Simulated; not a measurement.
# Hg2P2S6, r2SCAN: a self-consistent calculation at fixed positions

Program: an electronic-structure code (development build), plane waves with its own PAW datasets. The cell is a known structure type with other elements put in, at an estimated volume, with no exact symmetry. It was generated, and needn't be a real material.

## Input

Lengths are in Å, energies in eV and positions fractional. Keys for the starting density, mixing and convergence are left out.

```yaml
crystal:
  lattice:
    - [3.08648129, 5.28428371, -0.00063796]
    - [-3.04182614, 5.25850284, -0.02253164]
    - [-3.03385858, 1.73027457, 6.47364037]
  atoms:
    - { symbol: Hg, position: [0.31968, 0.343029, 0.988754] }
    - { symbol: Hg, position: [0.668867, 0.656357, 0.007489] }
    - { symbol: P, position: [0.062185, 0.888058, 0.165578] }
    - { symbol: P, position: [0.935008, 0.120012, 0.821231] }
    - { symbol: S, position: [0.755101, 0.138062, 0.259412] }
    - { symbol: S, position: [0.088932, 0.507604, 0.260405] }
    - { symbol: S, position: [0.401082, 0.837008, 0.255776] }
    - { symbol: S, position: [0.234397, 0.863764, 0.746973] }
    - { symbol: S, position: [0.903062, 0.49291, 0.740368] }
    - { symbol: S, position: [0.607188, 0.160084, 0.740639] }
kpoints:
  mp_grid: { grid: [4, 4, 3], shift: [0.0, 0.0, 0.0] }
magnetization:
  spin_polarized: false
scf:
  occupations: { method: fermi_dirac, width: 0.0103 }
  lower_state_search: "off"
hamiltonian:
  pseudopotentials: { kind: paw }
  xc: r2scan
basis:
  ecutwfc: 500
```

## Result

- Free energy: -34610.9359 eV per cell, -3461.0936 eV per atom (its zero depends on the PAW datasets)
- Energy extrapolated to zero smearing: -34610.9359 eV per cell
- Valence electrons: 86
- k-points at the start of the run: 26
- Spin: not polarised

Electrons near each atom are the smooth valence density's integral over a sphere (radii in Å: Hg 1.40, P 1.39, S 1.32). The spheres may overlap, only waves up to 11 Å⁻¹ are summed, and the values aren't ionic charges.

| Atom | Electrons |
|---|---|
| Hg 1 | 18.57 |
| Hg 2 | 18.58 |
| P 3 | 5.47 |
| P 4 | 5.77 |
| S 5 | 5.40 |
| S 6 | 5.44 |
| S 7 | 5.49 |
| S 8 | 5.52 |
| S 9 | 5.51 |
| S 10 | 5.54 |

Long-wave Fourier components of the smooth valence density, as the integral over the cell of the density times exp(-iG·r), in electrons:

| h k l | d, Å | Re | Im |
|---|---|---|---|
| 0 0 1 | 6.488 | 37.6 | 0.56 |
| 1 0 0 | 5.135 | -8.09 | -0.09 |
| 1 1 0 | 5.094 | -9.15 | -0.70 |
| 0 1 1 | 5.084 | -9.15 | 0.21 |
| 1 0 -1 | 4.659 | -10.4 | -1.09 |
| 0 1 0 | 4.656 | -11.7 | -0.14 |
| 1 1 1 | 4.627 | -11.0 | -0.54 |
| 1 0 1 | 3.597 | -12.2 | -0.45 |
| 1 1 -1 | 3.583 | -12.8 | -0.87 |
| 0 1 2 | 3.563 | -13.5 | -0.24 |
| 0 0 2 | 3.244 | 6.86 | 0.58 |
| 0 1 -1 | 3.146 | -17.1 | 0.24 |
| 1 0 -2 | 3.135 | -15.9 | -0.51 |
| 1 1 2 | 3.125 | -16.7 | -0.84 |

This state isn't known to be the ground state.
